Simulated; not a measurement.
# Nb4Pt4Yb4, r2SCAN: a self-consistent calculation at fixed positions

Program: an electronic-structure code (development build), plane waves with its own PAW datasets. The cell is a known structure type with other elements put in, at an estimated volume. It was generated, and needn't be a real material.

## Input

Lengths are in Å, energies in eV and positions fractional. Keys for the starting density, mixing and convergence are left out.

```yaml
crystal:
  lattice:
    - [6.698962, 0.0, 0.0]
    - [0.0, 3.988448, 0.0]
    - [0.0, 0.0, 7.686409]
  atoms:
    - { symbol: Nb, position: [0.0264, 0.25, 0.1687] }
    - { symbol: Nb, position: [0.4736, 0.75, 0.6687] }
    - { symbol: Nb, position: [0.5264, 0.25, 0.3313] }
    - { symbol: Nb, position: [0.9736, 0.75, 0.8313] }
    - { symbol: Pt, position: [0.1506, 0.25, 0.5637] }
    - { symbol: Pt, position: [0.3494, 0.75, 0.0637] }
    - { symbol: Pt, position: [0.6506, 0.25, 0.9363] }
    - { symbol: Pt, position: [0.8494, 0.75, 0.4363] }
    - { symbol: Yb, position: [0.7706, 0.25, 0.6308] }
    - { symbol: Yb, position: [0.7294, 0.75, 0.1308] }
    - { symbol: Yb, position: [0.2706, 0.25, 0.8692] }
    - { symbol: Yb, position: [0.2294, 0.75, 0.3692] }
kpoints:
  mp_grid: { grid: [3, 5, 3], shift: [0.5, 0.0, 0.5] }
magnetization:
  spin_polarized: false
scf:
  occupations: { method: methfessel_paxton, width: 0.2058 }
  lower_state_search: standard
hamiltonian:
  pseudopotentials: { kind: paw }
  xc: r2scan
basis:
  ecutwfc: 500
```

## Result

- Free energy: -123619.9811 eV per cell, -10301.6651 eV per atom (its zero depends on the PAW datasets)
- Energy extrapolated to zero smearing: -123619.9883 eV per cell
- Valence electrons: 220
- k-points at the start of the run: 12
- Spin: not polarised

Electrons near each atom are the smooth valence density's integral over a sphere (radii in Å: Nb 1.40, Pt 1.40, Yb 1.40). The spheres may overlap, only waves up to 11 Å⁻¹ are summed, and the values aren't ionic charges.

| Atom | Electrons |
|---|---|
| Nb 1 | 11.31 |
| Nb 2 | 11.31 |
| Nb 3 | 11.31 |
| Nb 4 | 11.31 |
| Pt 5 | 17.40 |
| Pt 6 | 17.40 |
| Pt 7 | 17.40 |
| Pt 8 | 17.40 |
| Yb 9 | 22.90 |
| Yb 10 | 22.90 |
| Yb 11 | 22.90 |
| Yb 12 | 22.90 |

Long-wave Fourier components of the smooth valence density, as its integral over the cell times exp(-iG·r), in electrons:

| h k l | d, Å | Re | Im |
|---|---|---|---|
| 1 0 1 | 5.050 | -19.8 | 0.00 |
| 1 0 -1 | 5.050 | -19.8 | 0.00 |
| 0 0 2 | 3.843 | 13.5 | 0.00 |
| 0 1 1 | 3.540 | 44.4 | 0.00 |
| 0 1 -1 | 3.540 | -44.4 | 0.00 |
| 2 0 0 | 3.349 | -54.3 | 0.00 |
| 1 0 2 | 3.334 | 37.0 | 0.00 |
| 1 0 -2 | 3.334 | -37.0 | 0.00 |
| 1 1 1 | 3.130 | -14.0 | 0.00 |
| 1 1 -1 | 3.130 | -14.0 | 0.00 |
| 1 -1 1 | 3.130 | 14.0 | 0.00 |
| 1 -1 -1 | 3.130 | 14.0 | 0.00 |
| 2 0 1 | 3.071 | -3.88 | 0.00 |
| 2 0 -1 | 3.071 | 3.88 | 0.00 |

This state isn't known to be the ground state.
